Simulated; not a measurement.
# Ge8Ni4Tb4, PBE: a self-consistent calculation at fixed positions

Program: an electronic-structure code (development build), plane waves with its own PAW datasets. The cell is a slab in vacuum. It was generated, and needn't be a real material.

## Input

Lengths are in Å, energies in eV and positions fractional. Keys for the starting density, mixing and convergence are left out.

```yaml
crystal:
  lattice:
    - [9.334919, 0.0, 0.0]
    - [0.881334, -4.034034, 0.0]
    - [0.0, 0.0, 16.564058]
  atoms:
    - { symbol: Ge, position: [0.918938, 0.528716, 0.187214] }
    - { symbol: Ge, position: [0.736442, 0.605643, 0.409558] }
    - { symbol: Ge, position: [0.887765, 0.526839, 0.040701] }
    - { symbol: Ge, position: [0.690237, 0.662883, 0.256493] }
    - { symbol: Ge, position: [0.455932, 0.793378, 0.065614] }
    - { symbol: Ge, position: [0.254424, 0.869653, 0.278012] }
    - { symbol: Ge, position: [0.35485, 0.299216, 0.161128] }
    - { symbol: Ge, position: [0.166876, 0.372541, 0.388089] }
    - { symbol: Ni, position: [0.346023, 0.334069, 0.033744] }
    - { symbol: Ni, position: [0.136211, 0.422339, 0.251808] }
    - { symbol: Ni, position: [0.45362, 0.712702, 0.185254] }
    - { symbol: Ni, position: [0.268508, 0.856665, 0.421871] }
    - { symbol: Tb, position: [0.690012, 0.165425, 0.130376] }
    - { symbol: Tb, position: [0.500161, 0.259951, 0.343853] }
    - { symbol: Tb, position: [0.137102, 0.942712, 0.101933] }
    - { symbol: Tb, position: [0.928375, 0.011709, 0.326251] }
kpoints:
  mp_grid: { grid: [2, 5, 1], shift: [0.0, 0.0, 0.0] }
magnetization:
  spin_polarized: false
scf:
  occupations: { method: fermi_dirac }
  lower_state_search: "off"
hamiltonian:
  pseudopotentials: { kind: paw }
  xc: pbe
basis:
  ecutwfc: 420
```

## Result

- Free energy: -97476.4804 eV per cell, -6092.2800 eV per atom (its zero depends on the PAW datasets)
- Energy extrapolated to zero smearing: -97474.7794 eV per cell
- Valence electrons: 260
- k-points at the start of the run: 6
- Spin: not polarised

Electrons near each atom are the smooth valence density's integral over a sphere (radii in Å: Ge 1.40, Ni 1.38, Tb 1.40). The spheres may overlap, only waves up to 11 Å⁻¹ are summed, and the values aren't ionic charges.

| Atom | Electrons |
|---|---|
| Ge 1 | 13.27 |
| Ge 2 | 12.75 |
| Ge 3 | 12.76 |
| Ge 4 | 13.18 |
| Ge 5 | 13.48 |
| Ge 6 | 13.19 |
| Ge 7 | 13.60 |
| Ge 8 | 13.15 |
| Ni 9 | 17.79 |
| Ni 10 | 18.08 |
| Ni 11 | 18.49 |
| Ni 12 | 17.60 |
| Tb 13 | 16.92 |
| Tb 14 | 16.85 |
| Tb 15 | 16.89 |
| Tb 16 | 16.90 |

Long-wave Fourier components of the smooth valence density, as the integral over the cell of the density times exp(-iG·r), in electrons:

| h k l | d, Å | Re | Im |
|---|---|---|---|
| 0 0 1 | 16.564 | 30.7 | -180 |
| 1 0 0 | 9.120 | -12.8 | -37.1 |
| 0 0 2 | 8.282 | -29.3 | -15.4 |
| 1 0 1 | 7.989 | -33.9 | 3.33 |
| 1 0 -1 | 7.989 | 8.27 | -7.86 |
| 1 0 2 | 6.131 | -5.20 | 8.83 |
| 1 0 -2 | 6.131 | -9.11 | -21.0 |
| 0 0 3 | 5.521 | 15.1 | -46.7 |
| 1 0 3 | 4.723 | -1.77 | 6.56 |
| 1 0 -3 | 4.723 | 21.3 | -17.4 |
| 2 0 0 | 4.560 | -21.5 | 17.6 |
| 2 0 1 | 4.396 | 20.2 | 36.4 |
| 2 0 -1 | 4.396 | 19.3 | 17.3 |
| 0 0 4 | 4.141 | -22.6 | -9.60 |

This state isn't known to be the ground state. Spin polarisation was switched off, and a magnetic state may lie much lower.
